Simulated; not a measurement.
# Rb2Se6S2Zn2, PBE with spin-orbit coupling: a self-consistent calculation at fixed positions

Program: an electronic-structure code (development build), plane waves with its own PAW datasets. The cell is a known structure type with other elements put in, at an estimated volume. It was generated, and needn't be a real material.

## Input

Lengths are in Å, energies in eV and positions fractional. Keys for the starting density, mixing and convergence are left out.

```yaml
crystal:
  lattice:
    - [4.093654, 0.0, 0.0]
    - [2.046827, -7.817031, 0.0]
    - [0.0, 0.0, -10.803711]
  atoms:
    - { symbol: Rb, position: [0.74095, 0.5181, 0.75] }
    - { symbol: Rb, position: [0.25905, 0.4819, 0.25] }
    - { symbol: Se, position: [0.3813, 0.2374, 0.9422] }
    - { symbol: Se, position: [0.6187, 0.7626, 0.4422] }
    - { symbol: Se, position: [0.6187, 0.7626, 0.0578] }
    - { symbol: Se, position: [0.3813, 0.2374, 0.5578] }
    - { symbol: S, position: [0.0, 0.0, 0.0] }
    - { symbol: S, position: [0.0, 0.0, 0.5] }
    - { symbol: Se, position: [0.05435, 0.8913, 0.75] }
    - { symbol: Se, position: [0.94565, 0.1087, 0.25] }
    - { symbol: Zn, position: [0.45945, 0.0811, 0.75] }
    - { symbol: Zn, position: [0.54055, 0.9189, 0.25] }
kpoints:
  mp_grid: { grid: [5, 3, 2], shift: [0.5, 0.0, 0.0] }
magnetization:
  noncollinear: true
  spin_orbit: true
scf:
  occupations: { method: fermi_dirac }
hamiltonian:
  pseudopotentials: { kind: paw_fr }
  xc: pbe
basis:
  ecutwfc: 420
```

## Result

- Free energy: -47797.0776 eV per cell, -3983.0898 eV per atom (its zero depends on the PAW datasets)
- Energy extrapolated to zero smearing: -47796.9739 eV per cell
- Valence electrons: 150
- k-points at the start of the run: 16
- Spin: spinor wavefunctions, with every site's spin moment under 0.01 μB

Electrons near each atom are the smooth valence density's integral over a sphere (radii in Å: Rb 1.40, Se 1.40, S 1.32, Zn 1.40). The spheres may overlap, only waves up to 11 Å⁻¹ are summed, and the values aren't ionic charges.

| Atom | Electrons |
|---|---|
| Rb 1 | 7.43 |
| Rb 2 | 7.43 |
| Se 3 | 14.85 |
| Se 4 | 14.85 |
| Se 5 | 14.85 |
| Se 6 | 14.85 |
| S 7 | 4.85 |
| S 8 | 4.85 |
| Se 9 | 14.89 |
| Se 10 | 14.89 |
| Zn 11 | 11.36 |
| Zn 12 | 11.36 |

Long-wave Fourier components of the smooth valence density, as its integral over the cell times exp(-iG·r), in electrons:

| h k l | d, Å | Re | Im |
|---|---|---|---|
| 0 1 0 | 7.817 | 42.8 | 0.00 |
| 0 1 1 | 6.333 | 11.2 | 0.00 |
| 0 1 -1 | 6.333 | -11.2 | 0.00 |
| 0 0 2 | 5.402 | -11.4 | 0.00 |
| 0 1 2 | 4.444 | -14.9 | 0.00 |
| 0 1 -2 | 4.444 | -14.9 | 0.00 |
| 1 0 0 | 3.960 | -25.2 | 0.00 |
| 1 1 0 | 3.960 | -25.2 | 0.00 |
| 0 2 0 | 3.909 | -17.0 | 0.00 |
| 1 0 1 | 3.718 | 14.3 | 0.00 |
| 1 0 -1 | 3.718 | -14.3 | 0.00 |
| 1 1 1 | 3.718 | -14.3 | 0.00 |
| 1 1 -1 | 3.718 | 14.3 | 0.00 |
| 0 2 1 | 3.675 | -2.98 | 0.00 |

This state isn't known to be the ground state.
